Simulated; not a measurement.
# Ni2Y2F4, a composed functional: a self-consistent calculation at fixed positions

Program: an electronic-structure code (development build), plane waves with its own PAW datasets. The cell is a known structure type with other elements put in, at an estimated volume. It was generated, and needn't be a real material.

## Input

Lengths are in Å, energies in eV and positions fractional. Keys for the starting density, mixing and convergence are left out.

```yaml
crystal:
  lattice:
    - [3.808294, 0.0, 0.0]
    - [1.904147, -4.597982, 0.0]
    - [0.0, 0.0, -6.44247]
  atoms:
    - { symbol: Ni, position: [0.78756, 0.42488, 0.75] }
    - { symbol: Ni, position: [0.21244, 0.57512, 0.25] }
    - { symbol: "Y", position: [0.06858, 0.86284, 0.75] }
    - { symbol: "Y", position: [0.93142, 0.13716, 0.25] }
    - { symbol: F, position: [0.35706, 0.28588, 0.95022] }
    - { symbol: F, position: [0.64294, 0.71412, 0.45022] }
    - { symbol: F, position: [0.64294, 0.71412, 0.04978] }
    - { symbol: F, position: [0.35706, 0.28588, 0.54978] }
kpoints:
  mp_grid: { grid: [3, 3, 2], shift: [0, 0, 0] }
magnetization:
  spin_polarized: false
scf:
  occupations: { method: fermi_dirac, width: 0.1383 }
hamiltonian:
  pseudopotentials: { kind: paw }
  xc:
    exchange: pbe
    correlation: pbe
    exx: { coeff: 0.291, omega: 0.124 }
basis:
  ecutwfc: 420
```

## Result

The hybrid ran on the mesh above. Its free energy and density were then corrected to a 5×4×3 mesh, by adding the change that a PBE run showed between the two meshes.

- Free energy: -22609.2531 eV per cell, -2826.1566 eV per atom (its zero depends on the PAW datasets)
- Valence electrons: 86
- k-points at the start of the run: 8
- Spin: not polarised

Electrons near each atom are the smooth valence density's integral over a sphere (radii in Å: Ni 1.38, Y 1.40, F 0.96). The spheres may overlap, only waves up to 11 Å⁻¹ are summed, and the values aren't ionic charges.

| Atom | Electrons |
|---|---|
| Ni 1 | 17.47 |
| Ni 2 | 17.47 |
| Y 3 | 8.76 |
| Y 4 | 8.76 |
| F 5 | 6.68 |
| F 6 | 6.68 |
| F 7 | 6.68 |
| F 8 | 6.68 |

Long-wave Fourier components of the smooth valence density, as its integral over the cell times exp(-iG·r), in electrons:

| h k l | d, Å | Re | Im |
|---|---|---|---|
| 0 1 0 | 4.598 | -24.2 | 0.00 |
| 0 1 1 | 3.743 | 11.1 | 0.00 |
| 0 1 -1 | 3.743 | -11.1 | 0.00 |
| 1 0 0 | 3.518 | 3.43 | 0.00 |
| 1 1 0 | 3.518 | 3.43 | 0.00 |
| 0 0 2 | 3.221 | -21.1 | 0.00 |
| 1 0 1 | 3.088 | -17.3 | 0.00 |
| 1 0 -1 | 3.088 | 17.3 | 0.00 |
| 1 1 1 | 3.088 | 17.3 | 0.00 |
| 1 1 -1 | 3.088 | -17.3 | 0.00 |
| 0 1 2 | 2.638 | 13.7 | 0.00 |
| 0 1 -2 | 2.638 | 13.7 | 0.00 |
| 1 2 0 | 2.388 | 3.50 | 0.00 |
| 1 -1 0 | 2.388 | 3.50 | 0.00 |

This state isn't known to be the ground state.
